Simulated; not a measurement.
# Ge2Ir2S8Cu4, PBE +U: a self-consistent calculation at fixed positions

Program: an electronic-structure code (development build), plane waves with its own PAW datasets. The cell is a known structure type with other elements put in, then strained and with its atoms displaced. It was generated, and needn't be a real material.

## Input

Lengths are in Å, energies in eV and positions fractional. Keys for the starting density, mixing and convergence are left out.

```yaml
crystal:
  lattice:
    - [-3.09162, 7.954622, 5.42266]
    - [5.512427, -0.103674, -0.179932]
    - [2.884272, 2.715666, -5.622564]
  atoms:
    - { symbol: Ge, position: [0.248849, 0.515679, 0.214229] }
    - { symbol: Ge, position: [0.731919, 0.505712, 0.761596] }
    - { symbol: Ir, position: [0.997645, 0.008831, 0.980803], spin: 1.0 }
    - { symbol: Ir, position: [0.522854, 0.960655, 0.552855], spin: 1.0 }
    - { symbol: S, position: [0.193134, 0.369985, 0.928477] }
    - { symbol: S, position: [0.670555, 0.359651, 0.427666] }
    - { symbol: S, position: [0.322934, 0.117346, 0.570051] }
    - { symbol: S, position: [0.799234, 0.094391, 0.092172] }
    - { symbol: S, position: [0.462995, 0.870308, 0.193168] }
    - { symbol: S, position: [0.951654, 0.913063, 0.686219] }
    - { symbol: S, position: [0.05052, 0.614945, 0.298699] }
    - { symbol: S, position: [0.563329, 0.616107, 0.82784] }
    - { symbol: Cu, position: [0.375776, 0.258735, 0.897737], spin: 1.0 }
    - { symbol: Cu, position: [0.878009, 0.259271, 0.356824], spin: 1.0 }
    - { symbol: Cu, position: [0.140898, 0.769111, 0.644343], spin: 1.0 }
    - { symbol: Cu, position: [0.630451, 0.736634, 0.170147], spin: 1.0 }
kpoints:
  mp_grid: { grid: [2, 4, 3], shift: [0.5, 0.5, 0.0] }
magnetization:
  spin_polarized: true
scf:
  occupations: { method: fermi_dirac, width: 0.1468 }
hamiltonian:
  pseudopotentials: { kind: paw }
  xc: pbe
  hubbard:
    sites: [{ species: Cu, l: d, u_eff: 5.34 }]
    projectors: all-electron-ortho-atomic
basis:
  ecutwfc: 420
```

## Result

- Free energy: -66175.1347 eV per cell, -4135.9459 eV per atom (its zero depends on the PAW datasets)
- Energy extrapolated to zero smearing: -66174.7864 eV per cell
- Valence electrons: 186
- k-points at the start of the run: 12
- Spin: collinear, with every site's spin moment under 0.01 μB

Electrons near each atom are the smooth valence density's integral over a sphere (radii in Å: Ge 1.40, Ir 1.40, S 1.32, Cu 1.40). The spheres may overlap, only waves up to 11 Å⁻¹ are summed, and the values aren't ionic charges.

| Atom | Electrons |
|---|---|
| Ge 1 | 12.83 |
| Ge 2 | 12.84 |
| Ir 3 | 16.03 |
| Ir 4 | 16.25 |
| S 5 | 5.57 |
| S 6 | 5.62 |
| S 7 | 5.34 |
| S 8 | 5.47 |
| S 9 | 5.41 |
| S 10 | 5.47 |
| S 11 | 5.40 |
| S 12 | 5.85 |
| Cu 13 | 18.72 |
| Cu 14 | 18.88 |
| Cu 15 | 18.67 |
| Cu 16 | 19.20 |

Long-wave Fourier components of the smooth valence density, as its integral over the cell times exp(-iG·r), in electrons:

| h k l | d, Å | Re | Im |
|---|---|---|---|
| 1 0 0 | 9.439 | -3.40 | 2.23 |
| 0 0 1 | 6.132 | 5.39 | 0.99 |
| 1 0 -1 | 5.471 | -19.4 | -3.99 |
| 1 -1 -1 | 5.051 | 1.39 | -3.36 |
| 1 0 1 | 4.866 | 13.0 | -7.97 |
| 1 -1 0 | 4.803 | 4.10 | 5.44 |
| 0 1 0 | 4.788 | 3.41 | 3.29 |
| 0 1 1 | 4.774 | -6.43 | 1.49 |
| 2 0 0 | 4.720 | 1.81 | -7.55 |
| 2 -1 -1 | 4.190 | 4.42 | -4.29 |
| 2 0 -1 | 3.994 | -6.04 | 4.35 |
| 2 -1 0 | 3.906 | -20.6 | 1.18 |
| 1 1 0 | 3.883 | 4.44 | -4.21 |
| 1 1 1 | 3.753 | -17.1 | 12.6 |

This state isn't known to be the ground state.
